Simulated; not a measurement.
# S4Fe2K2, r2SCAN: a self-consistent calculation at fixed positions

Program: an electronic-structure code (development build), plane waves with its own PAW datasets. The cell is strained, with displaced atoms. It was generated, and needn't be a real material.

## Input

Lengths are in Å, energies in eV and positions fractional. Keys for the starting density, mixing and convergence are left out.

```yaml
crystal:
  lattice:
    - [3.639994, 5.869039, -0.078228]
    - [3.512253, -5.789201, 0.121601]
    - [2.065768, 0.111783, -5.093597]
  atoms:
    - { symbol: S, position: [0.302756, 0.054642, 0.897673] }
    - { symbol: S, position: [0.910662, 0.691325, 0.613822] }
    - { symbol: S, position: [0.705099, 0.93758, 0.116879] }
    - { symbol: S, position: [0.096775, 0.328163, 0.357674] }
    - { symbol: Fe, position: [0.999698, 0.039469, 0.737307] }
    - { symbol: Fe, position: [0.954271, 0.000119, 0.275069] }
    - { symbol: K, position: [0.331372, 0.620198, 0.73936] }
    - { symbol: K, position: [0.634988, 0.359578, 0.253095] }
kpoints:
  mp_grid: { grid: [3, 3, 4], shift: [0.0, 0.5, 0.5] }
magnetization:
  spin_polarized: false
scf:
  occupations: { method: fermi_dirac }
  lower_state_search: "off"
hamiltonian:
  pseudopotentials: { kind: paw }
  xc: r2scan
basis:
  ecutwfc: 500
```

## Result

- Free energy: -15683.4448 eV per cell, -1960.4306 eV per atom (its zero depends on the PAW datasets)
- Energy extrapolated to zero smearing: -15683.3041 eV per cell
- Valence electrons: 74
- k-points at the start of the run: 18
- Spin: not polarised

Electrons near each atom are the smooth valence density's integral over a sphere (radii in Å: S 1.32, Fe 1.40, K 1.40). The spheres may overlap, only waves up to 11 Å⁻¹ are summed, and the values aren't ionic charges.

| Atom | Electrons |
|---|---|
| S 1 | 5.14 |
| S 2 | 5.18 |
| S 3 | 5.48 |
| S 4 | 5.34 |
| Fe 5 | 15.55 |
| Fe 6 | 16.00 |
| K 7 | 7.81 |
| K 8 | 7.80 |

Long-wave Fourier components of the smooth valence density, as its integral over the cell times exp(-iG·r), in electrons:

| h k l | d, Å | Re | Im |
|---|---|---|---|
| 1 -1 0 | 5.825 | 26.9 | 7.40 |
| 1 0 0 | 5.791 | 24.9 | 3.02 |
| 0 1 0 | 5.753 | 23.3 | -3.69 |
| 0 0 1 | 5.104 | -3.19 | -0.68 |
| 1 0 1 | 4.702 | 6.59 | 0.61 |
| 0 1 1 | 4.566 | -4.17 | -1.13 |
| 1 -1 1 | 3.906 | -4.73 | -1.27 |
| 1 -1 -1 | 3.775 | -1.64 | -0.61 |
| 1 1 1 | 3.422 | 3.07 | -0.45 |
| 2 -1 0 | 3.364 | 29.8 | 11.7 |
| 0 1 -1 | 3.347 | 11.5 | 0.17 |
| 1 -2 0 | 3.342 | 28.0 | 8.30 |
| 1 1 0 | 3.322 | 24.9 | 2.78 |
| 1 0 -1 | 3.312 | -20.9 | -1.80 |

This state isn't known to be the ground state.
